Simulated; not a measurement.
# Ir8Nd4, a composed functional: a self-consistent calculation at fixed positions

Program: an electronic-structure code (development build), plane waves with its own PAW datasets. The cell matches entry 1538594 of the Crystallography Open Database, at 0.997 times its volume per atom.

## Input

Lengths are in Å, energies in eV and positions fractional. Keys for the starting density, mixing and convergence are left out.

```yaml
crystal:
  lattice:
    - [0.0, 3.79909266, 3.79909266]
    - [7.59818533, 0.0, 7.59818533]
    - [3.79909266, 3.79909266, 0.0]
  atoms:
    - { symbol: Ir, position: [0.625, 0.3125, 0.625], spin: 1.0 }
    - { symbol: Ir, position: [0.625, 0.8125, 0.625], spin: 1.0 }
    - { symbol: Ir, position: [0.125, 0.3125, 0.625], spin: 1.0 }
    - { symbol: Ir, position: [0.125, 0.8125, 0.625], spin: 1.0 }
    - { symbol: Ir, position: [0.625, 0.3125, 0.125], spin: 1.0 }
    - { symbol: Ir, position: [0.625, 0.8125, 0.125], spin: 1.0 }
    - { symbol: Ir, position: [0.625, 0.0625, 0.625], spin: 1.0 }
    - { symbol: Ir, position: [0.625, 0.5625, 0.625], spin: 1.0 }
    - { symbol: Nd, position: [0.0, 0.0, 0.0], spin: 3.0 }
    - { symbol: Nd, position: [0.0, 0.5, 0.0], spin: 3.0 }
    - { symbol: Nd, position: [0.25, 0.125, 0.25], spin: 3.0 }
    - { symbol: Nd, position: [0.25, 0.625, 0.25], spin: 3.0 }
kpoints:
  mp_grid: { grid: [4, 2, 4], shift: [0.0, 0.0, 0.0] }
magnetization:
  spin_polarized: true
scf:
  occupations: { method: fermi_dirac }
  lower_state_search: "off"
hamiltonian:
  pseudopotentials: { kind: paw }
  xc:
    exchange: { pbe: { weight: 1.0, kappa: 0.477, mu: 0.1436 } }
    correlation: { lyp: 1.0 }
basis:
  ecutwfc: 420
```

## Result

- Free energy: -123302.8605 eV per cell, -10275.2384 eV per atom (its zero depends on the PAW datasets)
- Energy extrapolated to zero smearing: -123302.4236 eV per cell
- Valence electrons: 192
- k-points at the start of the run: 8
- Spin: collinear
- Total spin moment of the cell: about 12.0 μB

Electrons near each atom are the smooth valence density's integral over a sphere (radii in Å: Ir 1.40, Nd 1.40). The spheres may overlap, only waves up to 11 Å⁻¹ are summed, and the values aren't ionic charges. The spin moments are the program's own, from other spheres that don't overlap.

| Atom | Electrons | Spin moment, μB |
|---|---|---|
| Ir 1 | 16.13 | -0.15 |
| Ir 2 | 16.13 | -0.15 |
| Ir 3 | 16.13 | -0.15 |
| Ir 4 | 16.13 | -0.15 |
| Ir 5 | 16.13 | -0.15 |
| Ir 6 | 16.13 | -0.15 |
| Ir 7 | 16.13 | -0.15 |
| Ir 8 | 16.13 | -0.15 |
| Nd 9 | 11.70 | 3.15 |
| Nd 10 | 11.70 | 3.15 |
| Nd 11 | 11.70 | 3.15 |
| Nd 12 | 11.70 | 3.15 |

Long-wave Fourier components of the smooth valence density, as its integral over the cell times exp(-iG·r), in electrons:

| h k l | d, Å | Re | Im |
|---|---|---|---|
| 0 2 0 | 4.387 | -18.0 | 18.0 |
| 0 0 1 | 4.387 | -18.0 | 18.0 |
| 1 0 0 | 4.387 | -18.0 | 18.0 |
| 1 2 1 | 4.387 | -18.0 | -18.0 |
| 0 2 -1 | 2.686 | 22.2 | 0.00 |
| 1 4 1 | 2.686 | 22.2 | 0.00 |
| 1 -2 0 | 2.686 | 22.2 | 0.00 |
| 1 2 2 | 2.686 | 22.2 | 0.00 |
| 1 0 -1 | 2.686 | 22.2 | 0.00 |
| 2 2 1 | 2.686 | 22.2 | 0.00 |
| 0 4 1 | 2.291 | 28.8 | 28.8 |
| 1 4 0 | 2.291 | 28.8 | 28.8 |
| 1 -2 1 | 2.291 | 28.8 | -28.8 |
| 1 0 2 | 2.291 | 28.8 | 28.8 |

This state isn't known to be the ground state. An open f shell has many self-consistent states, and a run often ends in a higher one.
